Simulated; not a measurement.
# Ba2Zn2F8, r2SCAN: a self-consistent calculation at fixed positions

Program: an electronic-structure code (development build), plane waves with its own PAW datasets. The cell is a known structure type with other elements put in, at an estimated volume, with no exact symmetry. It was generated, and needn't be a real material.

## Input

Lengths are in Å, energies in eV and positions fractional. Keys for the starting density, mixing and convergence are left out.

```yaml
crystal:
  lattice:
    - [4.17812139, 0.00532532, 0.06230415]
    - [2.07983051, -7.26036303, -0.15356937]
    - [-0.08677698, -0.14843768, -5.91548612]
  atoms:
    - { symbol: Ba, position: [0.840646, 0.314079, 0.548666] }
    - { symbol: Ba, position: [0.167378, 0.73096, 0.058593] }
    - { symbol: Zn, position: [0.38842, 0.198273, 0.022196] }
    - { symbol: Zn, position: [0.570144, 0.817518, 0.479642] }
    - { symbol: F, position: [0.296183, 0.374317, 0.792057] }
    - { symbol: F, position: [0.70222, 0.591447, 0.301048] }
    - { symbol: F, position: [0.350442, 0.323896, 0.266882] }
    - { symbol: F, position: [0.687734, 0.66577, 0.754501] }
    - { symbol: F, position: [0.431162, 0.056289, 0.660393] }
    - { symbol: F, position: [0.506082, 0.925303, 0.200524] }
    - { symbol: F, position: [0.889782, 0.168994, 0.961717] }
    - { symbol: F, position: [0.114171, 0.828878, 0.53045] }
kpoints:
  mp_grid: { grid: [5, 3, 3], shift: [0.0, 0.5, 0.5] }
magnetization:
  spin_polarized: false
scf:
  occupations: { method: cold, width: 0.0186 }
  lower_state_search: "off"
hamiltonian:
  pseudopotentials: { kind: paw }
  xc: r2scan
basis:
  ecutwfc: 500
```

## Result

- Free energy: -25074.1043 eV per cell, -2089.5087 eV per atom (its zero depends on the PAW datasets)
- Energy extrapolated to zero smearing: -25074.1043 eV per cell
- Valence electrons: 100
- k-points at the start of the run: 23
- Spin: not polarised

Electrons near each atom are the smooth valence density's integral over a sphere (radii in Å: Ba 1.40, Zn 1.40, F 0.96). The spheres may overlap, only waves up to 11 Å⁻¹ are summed, and the values aren't ionic charges.

| Atom | Electrons |
|---|---|
| Ba 1 | 7.39 |
| Ba 2 | 7.32 |
| Zn 3 | 12.08 |
| Zn 4 | 12.18 |
| F 5 | 6.80 |
| F 6 | 6.79 |
| F 7 | 6.81 |
| F 8 | 6.75 |
| F 9 | 6.73 |
| F 10 | 6.82 |
| F 11 | 6.74 |
| F 12 | 6.74 |

Long-wave Fourier components of the smooth valence density, as its integral over the cell times exp(-iG·r), in electrons:

| h k l | d, Å | Re | Im |
|---|---|---|---|
| 0 1 0 | 7.256 | 5.97 | -0.43 |
| 0 0 1 | 5.908 | -2.79 | -0.74 |
| 0 1 1 | 4.699 | 5.00 | -17.9 |
| 0 1 -1 | 4.472 | -5.03 | -18.0 |
| 1 0 0 | 4.015 | -22.4 | -3.92 |
| 1 1 0 | 4.012 | -19.7 | -5.60 |
| 0 2 0 | 3.628 | -23.5 | 4.50 |
| 1 0 -1 | 3.388 | 2.50 | -16.1 |
| 1 1 -1 | 3.342 | 1.90 | 11.9 |
| 1 1 1 | 3.297 | 0.87 | 15.2 |
| 1 0 1 | 3.257 | 2.67 | -3.49 |
| 1 -1 0 | 3.164 | 5.44 | -4.21 |
| 0 2 1 | 3.164 | 2.20 | -18.7 |
| 1 2 0 | 3.159 | 11.6 | 0.79 |

This state isn't known to be the ground state.
